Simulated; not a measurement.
# O2S6Na6P2, r2SCAN: a self-consistent calculation at fixed positions

Program: an electronic-structure code (development build), plane waves with its own PAW datasets. The cell is a slab in vacuum. It was generated, and needn't be a real material.

## Input

Lengths are in Å, energies in eV and positions fractional. Keys for the starting density, mixing and convergence are left out.

```yaml
crystal:
  lattice:
    - [6.179063, 0.0, 0.0]
    - [-0.624192, -7.256966, 0.0]
    - [0.0, 0.0, 23.68215006]
  atoms:
    - { symbol: O, position: [0.372985, 0.069475, 0.50778329] }
    - { symbol: O, position: [0.855925, 0.593796, 0.63245205] }
    - { symbol: S, position: [0.734804, 0.33115, 0.46243694] }
    - { symbol: S, position: [0.202738, 0.586454, 0.38321431] }
    - { symbol: Na, position: [0.751416, 0.05713, 0.35892011] }
    - { symbol: Na, position: [0.231854, 0.829454, 0.47757332] }
    - { symbol: Na, position: [0.743171, 0.532345, 0.5487199] }
    - { symbol: Na, position: [0.253367, 0.136288, 0.60589715] }
    - { symbol: S, position: [0.755665, 0.864435, 0.48212579] }
    - { symbol: S, position: [0.265709, 0.050486, 0.36308733] }
    - { symbol: S, position: [0.760731, 0.159876, 0.58808043] }
    - { symbol: S, position: [0.266467, 0.509285, 0.55546172] }
    - { symbol: P, position: [0.608281, 0.084985, 0.51535379] }
    - { symbol: P, position: [0.145824, 0.580583, 0.64107989] }
    - { symbol: Na, position: [0.706487, 0.626442, 0.37692649] }
    - { symbol: Na, position: [0.208678, 0.293161, 0.45590857] }
kpoints:
  mp_grid: { grid: [3, 3, 1], shift: [0.0, 0.5, 0.0] }
magnetization:
  spin_polarized: false
scf:
  occupations: { method: fermi_dirac }
  lower_state_search: "off"
hamiltonian:
  pseudopotentials: { kind: paw }
  xc: r2scan
efield:
  axis: 3
  dipole_correction: true
  amplitude: 0.19
basis:
  ecutwfc: 500
```

## Result

- Free energy: -17029.3684 eV per cell, -1064.3355 eV per atom (its zero depends on the PAW datasets)
- Energy extrapolated to zero smearing: -17029.2759 eV per cell
- Valence electrons: 112
- k-points at the start of the run: 5
- Spin: not polarised

Electrons near each atom are the smooth valence density's integral over a sphere (radii in Å: O 0.95, S 1.32, Na 1.40, P 1.39). The spheres may overlap, only waves up to 11 Å⁻¹ are summed, and the values aren't ionic charges.

| Atom | Electrons |
|---|---|
| O 1 | 6.00 |
| O 2 | 5.51 |
| S 3 | 5.32 |
| S 4 | 5.02 |
| Na 5 | 8.12 |
| Na 6 | 8.44 |
| Na 7 | 8.46 |
| Na 8 | 8.13 |
| S 9 | 5.44 |
| S 10 | 4.99 |
| S 11 | 5.46 |
| S 12 | 5.25 |
| P 13 | 6.84 |
| P 14 | 4.43 |
| Na 15 | 8.13 |
| Na 16 | 8.29 |

Long-wave Fourier components of the smooth valence density, as the integral over the cell of the density times exp(-iG·r), in electrons:

| h k l | d, Å | Re | Im |
|---|---|---|---|
| 0 0 1 | 23.682 | -93.6 | -5.13 |
| 0 0 2 | 11.841 | 49.9 | 5.49 |
| 0 0 3 | 7.894 | -7.01 | -0.53 |
| 0 1 0 | 7.257 | 0.13 | -5.27 |
| 0 1 1 | 6.939 | 2.04 | -2.13 |
| 0 1 -1 | 6.939 | -2.98 | 13.2 |
| 0 1 2 | 6.187 | -3.23 | 3.30 |
| 0 1 -2 | 6.187 | 6.52 | -14.5 |
| 1 0 0 | 6.156 | -0.23 | -0.04 |
| 1 0 1 | 5.958 | 4.78 | 5.18 |
| 1 0 -1 | 5.958 | -1.14 | -2.44 |
| 0 0 4 | 5.920 | -13.7 | -5.53 |
| 1 0 2 | 5.462 | -7.95 | -8.77 |
| 1 0 -2 | 5.462 | -2.64 | -0.50 |

This state isn't known to be the ground state.
